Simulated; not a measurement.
# Pd3Lu3Mg3, r2SCANh: a self-consistent calculation at fixed positions

Program: an electronic-structure code (development build), plane waves with its own PAW datasets. The cell is a known structure type with other elements put in, at an estimated volume. It was generated, and needn't be a real material.

## Input

Lengths are in Å, energies in eV and positions fractional. Keys for the starting density, mixing and convergence are left out.

```yaml
crystal:
  lattice:
    - [7.275606, 0.0, 0.0]
    - [-3.637803, 6.300863, 0.0]
    - [0.0, 0.0, 3.919574]
  atoms:
    - { symbol: Pd, position: [0.3333, 0.6667, 0.5] }
    - { symbol: Pd, position: [0.6667, 0.3333, 0.5] }
    - { symbol: Lu, position: [0.41365, 0.0, 0.0] }
    - { symbol: Lu, position: [0.58635, 0.58635, 0.0] }
    - { symbol: Lu, position: [0.0, 0.41365, 0.0] }
    - { symbol: Pd, position: [0.0, 0.0, 0.0] }
    - { symbol: Mg, position: [0.7574, 0.0, 0.5] }
    - { symbol: Mg, position: [0.2426, 0.2426, 0.5] }
    - { symbol: Mg, position: [0.0, 0.7574, 0.5] }
kpoints:
  mp_grid: { grid: [2, 2, 3], shift: [0, 0, 0] }
magnetization:
  spin_polarized: false
scf:
  occupations: { method: fermi_dirac, width: 0.0122 }
hamiltonian:
  pseudopotentials: { kind: paw }
  xc: r2scanh
basis:
  ecutwfc: 500
```

## Result

The hybrid ran on the mesh above. Its free energy and density were then corrected to a 3×3×5 mesh, by adding the change that an r2SCAN run showed between the two meshes.

- Free energy: -70966.4257 eV per cell, -7885.1584 eV per atom (its zero depends on the PAW datasets)
- Valence electrons: 159
- k-points at the start of the run: 6
- Spin: not polarised

Electrons near each atom are the smooth valence density's integral over a sphere (radii in Å: Pd 1.40, Lu 1.40, Mg 1.40). The spheres may overlap, only waves up to 11 Å⁻¹ are summed, and the values aren't ionic charges.

| Atom | Electrons |
|---|---|
| Pd 1 | 17.45 |
| Pd 2 | 17.45 |
| Lu 3 | 22.83 |
| Lu 4 | 22.83 |
| Lu 5 | 22.83 |
| Pd 6 | 17.52 |
| Mg 7 | 9.18 |
| Mg 8 | 9.18 |
| Mg 9 | 9.18 |

Long-wave Fourier components of the smooth valence density, as its integral over the cell times exp(-iG·r), in electrons:

| h k l | d, Å | Re | Im |
|---|---|---|---|
| 1 0 0 | 6.301 | -6.15 | 0.00 |
| 0 1 0 | 6.301 | -6.15 | 0.00 |
| 1 -1 0 | 6.301 | -6.16 | 0.00 |
| 0 0 1 | 3.920 | 21.0 | 0.00 |
| 1 1 0 | 3.638 | 9.50 | -21.5 |
| 2 -1 0 | 3.638 | 9.50 | 21.5 |
| 1 -2 0 | 3.638 | 9.50 | -21.5 |
| 0 1 1 | 3.328 | 4.21 | 0.00 |
| 0 1 -1 | 3.328 | 4.21 | 0.00 |
| 1 0 1 | 3.328 | 4.21 | 0.00 |
| 1 0 -1 | 3.328 | 4.21 | 0.00 |
| 1 -1 1 | 3.328 | 4.22 | 0.00 |
| 1 -1 -1 | 3.328 | 4.22 | 0.00 |
| 2 0 0 | 3.150 | 26.8 | 0.01 |

This state isn't known to be the ground state.
